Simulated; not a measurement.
# AuTa2, r2SCAN: a self-consistent calculation at fixed positions

Program: an electronic-structure code (development build), plane waves with its own PAW datasets. The system is an isolated atom, molecule or cluster in a periodic box.

## Input

Lengths are in Å, energies in eV and positions fractional. Keys for the starting density, mixing and convergence are left out.

```yaml
crystal:
  lattice:
    - [13.878121, 0.0, 0.0]
    - [0.0, 14.345579, 0.0]
    - [0.0, 0.0, 13.780067]
  atoms:
    - { symbol: Au, position: [0.580415733, 0.405911917, 0.537444453] }
    - { symbol: Ta, position: [0.513242682, 0.594088083, 0.577430128] }
    - { symbol: Ta, position: [0.419584267, 0.483747882, 0.422569872] }
kpoints:
  mp_grid: { grid: [1, 1, 1], shift: [0.0, 0.0, 0.0] }
magnetization:
  spin_polarized: false
scf:
  occupations: { method: fermi_dirac, width: 0.0518 }
  lower_state_search: "off"
hamiltonian:
  pseudopotentials: { kind: paw }
  xc: r2scan
basis:
  ecutwfc: 500
```

## Result

- Free energy: -33036.2727 eV per cell, -11012.0909 eV per atom (its zero depends on the PAW datasets)
- Energy extrapolated to zero smearing: -33036.2330 eV per cell
- Valence electrons: 45
- k-points at the start of the run: 1
- Spin: not polarised

Electrons near each atom are the smooth valence density's integral over a sphere (radii in Å: Au 1.40, Ta 1.40). The spheres may overlap, only waves up to 11 Å⁻¹ are summed, and the values aren't ionic charges.

| Atom | Electrons |
|---|---|
| Au 1 | 17.71 |
| Ta 2 | 10.68 |
| Ta 3 | 10.67 |

Long-wave Fourier components of the smooth valence density, as its integral over the cell times exp(-iG·r), in electrons:

| h k l | d, Å | Re | Im |
|---|---|---|---|
| 0 1 0 | 14.346 | -38.3 | -4.69 |
| 1 0 0 | 13.878 | -39.6 | 4.01 |
| 0 0 1 | 13.780 | -40.1 | 4.32 |
| 1 1 0 | 9.975 | 37.4 | 0.91 |
| 1 -1 0 | 9.975 | 29.9 | -5.68 |
| 0 1 1 | 9.938 | 32.8 | 2.34 |
| 0 1 -1 | 9.938 | 35.3 | 7.63 |
| 1 0 1 | 9.778 | 30.1 | -8.60 |
| 1 0 -1 | 9.778 | 40.4 | 0.08 |
| 1 1 1 | 8.080 | -27.7 | 2.96 |
| 1 1 -1 | 8.080 | -39.5 | -4.83 |
| 1 -1 1 | 8.080 | -23.1 | 8.04 |
| 1 -1 -1 | 8.080 | -29.4 | 4.70 |
| 0 2 0 | 7.173 | 21.9 | 7.94 |

This state isn't known to be the ground state.
